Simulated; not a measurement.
# Dy4In2, r2SCAN: a self-consistent calculation at fixed positions

Program: an electronic-structure code (development build), plane waves with its own PAW datasets. The cell is strained, with displaced atoms. It was generated, and needn't be a real material.

## Input

Lengths are in Å, energies in eV and positions fractional. Keys for the starting density, mixing and convergence are left out.

```yaml
crystal:
  lattice:
    - [2.607708, 4.648043, -0.098955]
    - [-2.65208, 4.673661, -0.021333]
    - [-0.097003, -0.086788, 6.612642]
  atoms:
    - { symbol: Dy, position: [0.327023, 0.337381, 0.746121] }
    - { symbol: Dy, position: [0.732283, 0.706269, 0.247134] }
    - { symbol: In, position: [0.31306, 0.29493, 0.23067] }
    - { symbol: In, position: [0.703918, 0.730077, 0.783597] }
    - { symbol: Dy, position: [0.031944, 0.001622, 0.047198] }
    - { symbol: Dy, position: [0.977636, 0.083946, 0.550286] }
kpoints:
  mp_grid: { grid: [4, 4, 3], shift: [0.0, 0.0, 0.0] }
magnetization:
  spin_polarized: false
scf:
  occupations: { method: fermi_dirac }
  lower_state_search: standard
hamiltonian:
  pseudopotentials: { kind: paw }
  xc: r2scan
basis:
  ecutwfc: 500
```

## Result

- Free energy: -53678.4140 eV per cell, -8946.4023 eV per atom (its zero depends on the PAW datasets)
- Energy extrapolated to zero smearing: -53677.8080 eV per cell
- Valence electrons: 106
- k-points at the start of the run: 26
- Spin: not polarised

Electrons near each atom are the smooth valence density's integral over a sphere (radii in Å: Dy 1.40, In 1.40). The spheres may overlap, only waves up to 11 Å⁻¹ are summed, and the values aren't ionic charges.

| Atom | Electrons |
|---|---|
| Dy 1 | 17.96 |
| Dy 2 | 18.01 |
| In 3 | 11.76 |
| In 4 | 11.69 |
| Dy 5 | 17.92 |
| Dy 6 | 17.90 |

Long-wave Fourier components of the smooth valence density, as its integral over the cell times exp(-iG·r), in electrons:

| h k l | d, Å | Re | Im |
|---|---|---|---|
| 0 0 1 | 6.609 | 3.81 | 0.15 |
| 1 1 0 | 4.660 | -10.0 | 0.65 |
| 0 1 0 | 4.599 | 13.0 | -6.12 |
| 1 0 0 | 4.559 | 15.4 | 1.14 |
| 1 1 -1 | 3.856 | 5.96 | -3.11 |
| 1 0 -1 | 3.822 | -9.89 | 0.59 |
| 0 1 1 | 3.798 | 12.7 | 5.61 |
| 1 1 1 | 3.762 | -9.63 | 6.73 |
| 0 1 -1 | 3.752 | -9.55 | 10.7 |
| 1 0 1 | 3.687 | 8.01 | -7.12 |
| 0 0 2 | 3.304 | -20.4 | -15.1 |
| 1 1 -2 | 2.729 | 47.7 | 0.46 |
| 1 0 -2 | 2.726 | 34.7 | 11.4 |
| 0 1 2 | 2.700 | 21.6 | -17.8 |

This state isn't known to be the ground state.
